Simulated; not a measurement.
# RhSc3C4, PBEsol: a self-consistent calculation at fixed positions

Program: an electronic-structure code (development build), plane waves with its own PAW datasets. The cell is a known structure type with other elements put in, at an estimated volume. It was generated, and needn't be a real material.

## Input

Lengths are in Å, energies in eV and positions fractional. Keys for the starting density, mixing and convergence are left out.

```yaml
crystal:
  lattice:
    - [0.0, 4.362902, 0.0]
    - [3.35437, 0.0, 0.0]
    - [1.677185, 2.181451, -6.021866]
  atoms:
    - { symbol: Rh, position: [0.0, 0.5, 0.0] }
    - { symbol: Sc, position: [0.5, 0.0, 0.0] }
    - { symbol: Sc, position: [0.81111, 0.81111, 0.37778] }
    - { symbol: Sc, position: [0.18889, 0.18889, 0.62222] }
    - { symbol: C, position: [0.4598, 0.6252, 0.7496] }
    - { symbol: C, position: [0.7906, 0.6252, 0.7496] }
    - { symbol: C, position: [0.5402, 0.3748, 0.2504] }
    - { symbol: C, position: [0.2094, 0.3748, 0.2504] }
kpoints:
  mp_grid: { grid: [5, 6, 3], shift: [0.5, 0.0, 0.5] }
magnetization:
  spin_polarized: false
scf:
  occupations: { method: fermi_dirac }
  lower_state_search: "off"
hamiltonian:
  pseudopotentials: { kind: paw }
  xc: pbesol
basis:
  ecutwfc: 420
```

## Result

- Free energy: -13664.1596 eV per cell, -1708.0200 eV per atom (its zero depends on the PAW datasets)
- Energy extrapolated to zero smearing: -13664.1178 eV per cell
- Valence electrons: 66
- k-points at the start of the run: 46
- Spin: not polarised

Electrons near each atom are the smooth valence density's integral over a sphere (radii in Å: Rh 1.40, Sc 1.40, C 1.06). The spheres may overlap, only waves up to 11 Å⁻¹ are summed, and the values aren't ionic charges.

| Atom | Electrons |
|---|---|
| Rh 1 | 16.91 |
| Sc 2 | 10.13 |
| Sc 3 | 9.95 |
| Sc 4 | 9.95 |
| C 5 | 4.17 |
| C 6 | 4.17 |
| C 7 | 4.17 |
| C 8 | 4.17 |

Long-wave Fourier components of the smooth valence density, as its integral over the cell times exp(-iG·r), in electrons:

| h k l | d, Å | Re | Im |
|---|---|---|---|
| 0 0 1 | 6.022 | 10.9 | 0.00 |
| 1 0 0 | 4.102 | 6.89 | 0.00 |
| 1 0 1 | 4.102 | 6.89 | 0.00 |
| 0 1 0 | 3.231 | -6.60 | 0.00 |
| 0 1 1 | 3.231 | -6.60 | 0.00 |
| 0 0 2 | 3.011 | 8.17 | 0.00 |
| 1 0 2 | 2.954 | -3.93 | 0.00 |
| 1 0 -1 | 2.954 | -3.93 | 0.00 |
| 1 1 1 | 2.659 | 0.34 | 0.00 |
| 1 -1 0 | 2.659 | 0.34 | 0.00 |
| 0 1 2 | 2.574 | -8.03 | 0.00 |
| 0 1 -1 | 2.574 | -8.03 | 0.00 |
| 1 1 0 | 2.433 | -21.3 | 0.00 |
| 1 1 2 | 2.433 | -21.3 | 0.00 |

This state isn't known to be the ground state.
